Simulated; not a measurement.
# WI3, revPBE0: a self-consistent calculation at fixed positions

Program: an electronic-structure code (development build), plane waves with its own PAW datasets. The system is an isolated atom, molecule or cluster in a periodic box.

## Input

Lengths are in Å, energies in eV and positions fractional. Keys for the starting density, mixing and convergence are left out.

```yaml
crystal:
  lattice:
    - [16.937629, 0.0, 0.0]
    - [0.0, 16.937629, 0.0]
    - [0.0, 0.0, 16.937629]
  atoms:
    - { symbol: W, position: [0.5, 0.5, 0.5], spin: 1 }
    - { symbol: I, position: [0.664747992, 0.5, 0.5] }
    - { symbol: I, position: [0.417626004, 0.642675947, 0.5] }
    - { symbol: I, position: [0.417626004, 0.357324053, 0.5] }
kpoints:
  mp_grid: { grid: [1, 1, 1], shift: [0, 0, 0] }
magnetization:
  spin_polarized: true
scf:
  occupations: { method: gaussian, width: 0.0232 }
hamiltonian:
  pseudopotentials: { kind: paw }
  xc: revpbe0
basis:
  ecutwfc: 420
```

## Result

- Free energy: -32952.9538 eV per cell, -8238.2385 eV per atom (its zero depends on the PAW datasets)
- Valence electrons: 65
- k-points at the start of the run: 1
- Spin: collinear
- Total spin moment of the cell: about 3.0 μB

Electrons near each atom are the smooth valence density's integral over a sphere (radii in Å: W 1.40, I 1.40). The spheres may overlap, only waves up to 11 Å⁻¹ are summed, and the values aren't ionic charges. The spin moments are the program's own, from other spheres that don't overlap.

| Atom | Electrons | Spin moment, μB |
|---|---|---|
| W 1 | 11.86 | 2.31 |
| I 2 | 15.06 | -0.05 |
| I 3 | 15.06 | -0.05 |
| I 4 | 15.06 | -0.05 |

Long-wave Fourier components of the smooth valence density, as its integral over the cell times exp(-iG·r), in electrons:

| h k l | d, Å | Re | Im |
|---|---|---|---|
| 0 0 1 | 16.938 | -63.6 | 0.00 |
| 0 1 0 | 16.938 | -51.1 | 0.00 |
| 1 0 0 | 16.938 | -51.1 | -2.15 |
| 0 1 1 | 11.977 | 50.0 | 0.00 |
| 0 1 -1 | 11.977 | 50.0 | 0.00 |
| 1 0 1 | 11.977 | 50.0 | 2.11 |
| 1 0 -1 | 11.977 | 50.0 | 2.11 |
| 1 1 0 | 11.977 | 39.3 | -3.94 |
| 1 -1 0 | 11.977 | 39.3 | -3.94 |
| 1 1 1 | 9.779 | -38.5 | 3.86 |
| 1 1 -1 | 9.779 | -38.5 | 3.86 |
| 1 -1 1 | 9.779 | -38.5 | 3.86 |
| 1 -1 -1 | 9.779 | -38.5 | 3.86 |
| 0 0 2 | 8.469 | 59.8 | 0.00 |

This state isn't known to be the ground state.
